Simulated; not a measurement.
# HgYb, PBE: a self-consistent calculation at fixed positions

Program: an electronic-structure code (development build), plane waves with its own PAW datasets. The cell is a known structure type with other elements put in, then strained and with its atoms displaced. It was generated, and needn't be a real material.

## Input

Lengths are in Å, energies in eV and positions fractional. Keys for the starting density, mixing and convergence are left out.

```yaml
crystal:
  lattice:
    - [3.201638, -0.013589, 0.008432]
    - [-0.013589, 3.280705, 0.037885]
    - [0.010856, 0.048775, 4.182191]
  atoms:
    - { symbol: Hg, position: [0.00056, 0.990959, 0.016689] }
    - { symbol: Yb, position: [0.483707, 0.489517, 0.500481] }
kpoints:
  mp_grid: { grid: [6, 6, 4], shift: [0.0, 0.5, 0.0] }
magnetization:
  spin_polarized: false
scf:
  occupations: { method: gaussian, width: 0.07 }
  lower_state_search: "off"
hamiltonian:
  pseudopotentials: { kind: paw }
  xc: pbe
basis:
  ecutwfc: 420
```

## Result

- Free energy: -27609.1095 eV per cell, -13804.5548 eV per atom (its zero depends on the PAW datasets)
- Energy extrapolated to zero smearing: -27609.1067 eV per cell
- Valence electrons: 44
- k-points at the start of the run: 72
- Spin: not polarised

Electrons near each atom are the smooth valence density's integral over a sphere (radii in Å: Hg 1.40, Yb 1.40). The spheres may overlap, only waves up to 11 Å⁻¹ are summed, and the values aren't ionic charges.

| Atom | Electrons |
|---|---|
| Hg 1 | 18.77 |
| Yb 2 | 22.18 |

Long-wave Fourier components of the smooth valence density, as the integral over the cell of the density times exp(-iG·r), in electrons:

| h k l | d, Å | Re | Im |
|---|---|---|---|
| 0 0 1 | 4.181 | -3.88 | -1.57 |
| 0 1 0 | 3.280 | -3.84 | -0.38 |
| 1 0 0 | 3.201 | -3.75 | -1.79 |
| 0 1 1 | 2.610 | 25.9 | 0.42 |
| 0 1 -1 | 2.552 | 25.2 | 2.73 |
| 1 0 1 | 2.549 | 25.3 | 0.31 |
| 1 0 -1 | 2.535 | 25.1 | 2.62 |
| 1 -1 0 | 2.301 | 23.0 | -0.07 |
| 1 1 0 | 2.281 | 22.7 | 2.76 |
| 0 0 2 | 2.091 | 20.5 | -1.79 |
| 1 -1 -1 | 2.026 | -4.31 | -0.13 |
| 1 1 1 | 2.020 | -4.15 | -2.39 |
| 1 -1 1 | 2.005 | -4.41 | -1.67 |
| 1 1 -1 | 1.986 | -4.22 | -0.83 |

This state isn't known to be the ground state.
